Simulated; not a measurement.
# RbFeF4, a composed functional: a self-consistent calculation at fixed positions

Program: an electronic-structure code (development build), plane waves with its own PAW datasets. The cell is a known structure type with other elements put in, at an estimated volume. It was generated, and needn't be a real material.

## Input

Lengths are in Å, energies in eV and positions fractional. Keys for the starting density, mixing and convergence are left out.

```yaml
crystal:
  lattice:
    - [3.648617, 0.0, 0.0]
    - [0.0, 3.648617, 0.0]
    - [0.0, 0.0, 6.288893]
  atoms:
    - { symbol: Rb, position: [0.5, 0.5, 0.5] }
    - { symbol: Fe, position: [0.0, 0.0, 0.0], spin: 4.0 }
    - { symbol: F, position: [0.5, 0.0, 0.0] }
    - { symbol: F, position: [0.0, 0.5, 0.0] }
    - { symbol: F, position: [0.0, 0.0, 0.277] }
    - { symbol: F, position: [0.0, 0.0, 0.723] }
kpoints:
  mp_grid: { grid: [5, 5, 3], shift: [0, 0, 0] }
magnetization:
  spin_polarized: true
scf:
  occupations: { method: fermi_dirac, width: 0.016 }
hamiltonian:
  pseudopotentials: { kind: paw }
  xc:
    exchange: pbe
    correlation: pbe
    exx: [{ coeff: 0.345, omega: 1.013 }, { coeff: 0.1 }]
basis:
  ecutwfc: 420
```

## Result

- Free energy: -10984.5238 eV per cell, -1830.7540 eV per atom (its zero depends on the PAW datasets)
- Energy extrapolated to zero smearing: -10984.5238 eV per cell
- Valence electrons: 53
- k-points at the start of the run: 12
- Spin: collinear
- Total spin moment of the cell: about 5.0 μB

Electrons near each atom are the smooth valence density's integral over a sphere (radii in Å: Rb 1.40, Fe 1.40, F 0.96). The spheres may overlap, only waves up to 11 Å⁻¹ are summed, and the values aren't ionic charges. The spin moments are the program's own, from other spheres that don't overlap.

| Atom | Electrons | Spin moment, μB |
|---|---|---|
| Rb 1 | 7.45 | 0.00 |
| Fe 2 | 17.79 | 3.93 |
| F 3 | 6.89 | 0.16 |
| F 4 | 6.89 | 0.16 |
| F 5 | 6.84 | 0.12 |
| F 6 | 6.84 | 0.12 |

Long-wave Fourier components of the smooth valence density, as its integral over the cell times exp(-iG·r), in electrons:

| h k l | d, Å | Re | Im |
|---|---|---|---|
| 0 0 1 | 6.289 | 18.2 | 0.00 |
| 0 1 0 | 3.649 | 19.1 | 0.00 |
| 1 0 0 | 3.649 | 19.1 | 0.00 |
| 0 1 1 | 3.156 | 13.9 | 0.00 |
| 0 1 -1 | 3.156 | 13.9 | 0.00 |
| 1 0 1 | 3.156 | 13.9 | 0.00 |
| 1 0 -1 | 3.156 | 13.9 | 0.00 |
| 0 0 2 | 3.144 | 16.4 | 0.00 |
| 1 1 0 | 2.580 | 13.5 | 0.00 |
| 1 -1 0 | 2.580 | 13.5 | 0.00 |
| 1 1 1 | 2.387 | -4.39 | 0.00 |
| 1 1 -1 | 2.387 | -4.39 | 0.00 |
| 1 -1 1 | 2.387 | -4.39 | 0.00 |
| 1 -1 -1 | 2.387 | -4.39 | 0.00 |

This state isn't known to be the ground state.
